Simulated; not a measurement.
# P4Ce2, r2SCAN: a self-consistent calculation at fixed positions

Program: an electronic-structure code (development build), plane waves with its own PAW datasets. The cell is a known structure type with other elements put in, then strained and with its atoms displaced. It was generated, and needn't be a real material.

## Input

Lengths are in Å, energies in eV and positions fractional. Keys for the starting density, mixing and convergence are left out.

```yaml
crystal:
  lattice:
    - [-0.041484, 4.436632, -0.004231]
    - [3.987884, -0.041484, -0.001347]
    - [1.975443, 2.204619, -7.037052]
  atoms:
    - { symbol: P, position: [0.426434, 0.426089, 0.172515] }
    - { symbol: P, position: [0.165773, 0.661644, 0.682127] }
    - { symbol: P, position: [0.344579, 0.835162, 0.331663] }
    - { symbol: P, position: [0.575619, 0.568449, 0.824142] }
    - { symbol: Ce, position: [0.970816, 0.987164, 0.000341] }
    - { symbol: Ce, position: [0.760275, 0.256527, 0.495662] }
kpoints:
  mp_grid: { grid: [4, 5, 3], shift: [0.0, 0.0, 0.0] }
magnetization:
  spin_polarized: false
scf:
  occupations: { method: fermi_dirac }
  lower_state_search: standard
hamiltonian:
  pseudopotentials: { kind: paw }
  xc: r2scan
basis:
  ecutwfc: 500
```

## Result

- Free energy: -16221.2147 eV per cell, -2703.5358 eV per atom (its zero depends on the PAW datasets)
- Energy extrapolated to zero smearing: -16221.0499 eV per cell
- Valence electrons: 44
- k-points at the start of the run: 31
- Spin: not polarised

Electrons near each atom are the smooth valence density's integral over a sphere (radii in Å: P 1.39, Ce 1.40). The spheres may overlap, only waves up to 11 Å⁻¹ are summed, and the values aren't ionic charges.

| Atom | Electrons |
|---|---|
| P 1 | 4.78 |
| P 2 | 4.64 |
| P 3 | 4.77 |
| P 4 | 4.64 |
| Ce 5 | 9.29 |
| Ce 6 | 9.28 |

Long-wave Fourier components of the smooth valence density, as the integral over the cell of the density times exp(-iG·r), in electrons:

| h k l | d, Å | Re | Im |
|---|---|---|---|
| 0 0 1 | 7.034 | 0.06 | -0.04 |
| 1 0 1 | 4.233 | 2.22 | -0.63 |
| 1 0 0 | 4.228 | 1.88 | 3.34 |
| 0 1 1 | 3.837 | 2.03 | 2.23 |
| 0 1 0 | 3.836 | 1.20 | -1.34 |
| 0 0 2 | 3.517 | 5.88 | 0.49 |
| 1 0 2 | 3.226 | 5.73 | 6.34 |
| 1 0 -1 | 3.219 | 4.50 | -4.50 |
| 0 1 2 | 3.039 | 5.26 | -4.53 |
| 0 1 -1 | 3.037 | 4.79 | 5.26 |
| 1 -1 0 | 2.995 | -0.02 | 0.65 |
| 1 1 1 | 2.937 | -0.19 | 1.79 |
| 1 -1 1 | 2.756 | 10.4 | 0.28 |
| 1 -1 -1 | 2.755 | 10.1 | 0.18 |

This state isn't known to be the ground state. Spin polarisation was switched off, and a magnetic state may lie much lower.
